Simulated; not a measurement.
# RuSc, revPBE with spin-orbit coupling: a self-consistent calculation at fixed positions

Program: an electronic-structure code (development build), plane waves with its own PAW datasets. The cell is a crystal's, with a point defect. It was generated, and needn't be a real material.

## Input

Lengths are in Å, energies in eV and positions fractional. Keys for the starting density, mixing and convergence are left out.

```yaml
crystal:
  lattice:
    - [3.241202, 0.04541, 0.030314]
    - [0.04541, 3.175385, 0.037768]
    - [0.030314, 0.037768, 3.166881]
  atoms:
    - { symbol: Ru, position: [0.528317, 0.509211, 0.459479] }
    - { symbol: Sc, position: [0.020628, 0.037022, 0.044933] }
kpoints:
  mp_grid: { grid: [6, 6, 6], shift: [0.0, 0.0, 0.5] }
magnetization:
  noncollinear: true
  spin_orbit: true
scf:
  occupations: { method: methfessel_paxton, width: 0.0833 }
hamiltonian:
  pseudopotentials: { kind: paw_fr }
  xc: revpbe
basis:
  ecutwfc: 420
```

## Result

- Free energy: -8025.1919 eV per cell, -4012.5960 eV per atom (its zero depends on the PAW datasets)
- Energy extrapolated to zero smearing: -8025.1917 eV per cell
- Valence electrons: 27
- k-points at the start of the run: 108
- Spin: spinor wavefunctions, with every site's spin moment under 0.01 μB

Electrons near each atom are the smooth valence density's integral over a sphere (radii in Å: Ru 1.40, Sc 1.40). The spheres may overlap, only waves up to 11 Å⁻¹ are summed, and the values aren't ionic charges.

| Atom | Electrons |
|---|---|
| Ru 1 | 15.25 |
| Sc 2 | 9.95 |

Long-wave Fourier components of the smooth valence density, as its integral over the cell times exp(-iG·r), in electrons:

| h k l | d, Å | Re | Im |
|---|---|---|---|
| 1 0 0 | 3.240 | -3.49 | 0.97 |
| 0 1 0 | 3.174 | -3.68 | -0.96 |
| 0 0 1 | 3.166 | -3.47 | -4.47 |
| 1 1 0 | 2.300 | 11.5 | -3.39 |
| 1 0 1 | 2.285 | 11.5 | -1.38 |
| 0 1 1 | 2.268 | 11.1 | -0.97 |
| 1 0 -1 | 2.244 | 10.9 | -2.19 |
| 1 -1 0 | 2.236 | 11.5 | -0.34 |
| 0 1 -1 | 2.216 | 11.1 | -1.86 |
| 1 1 1 | 1.888 | -2.20 | -2.35 |
| 1 1 -1 | 1.835 | -0.77 | 2.03 |
| 1 -1 -1 | 1.830 | -1.25 | 3.12 |
| 1 -1 1 | 1.823 | -1.33 | -1.28 |
| 2 0 0 | 1.620 | 6.21 | -2.02 |

This state isn't known to be the ground state.
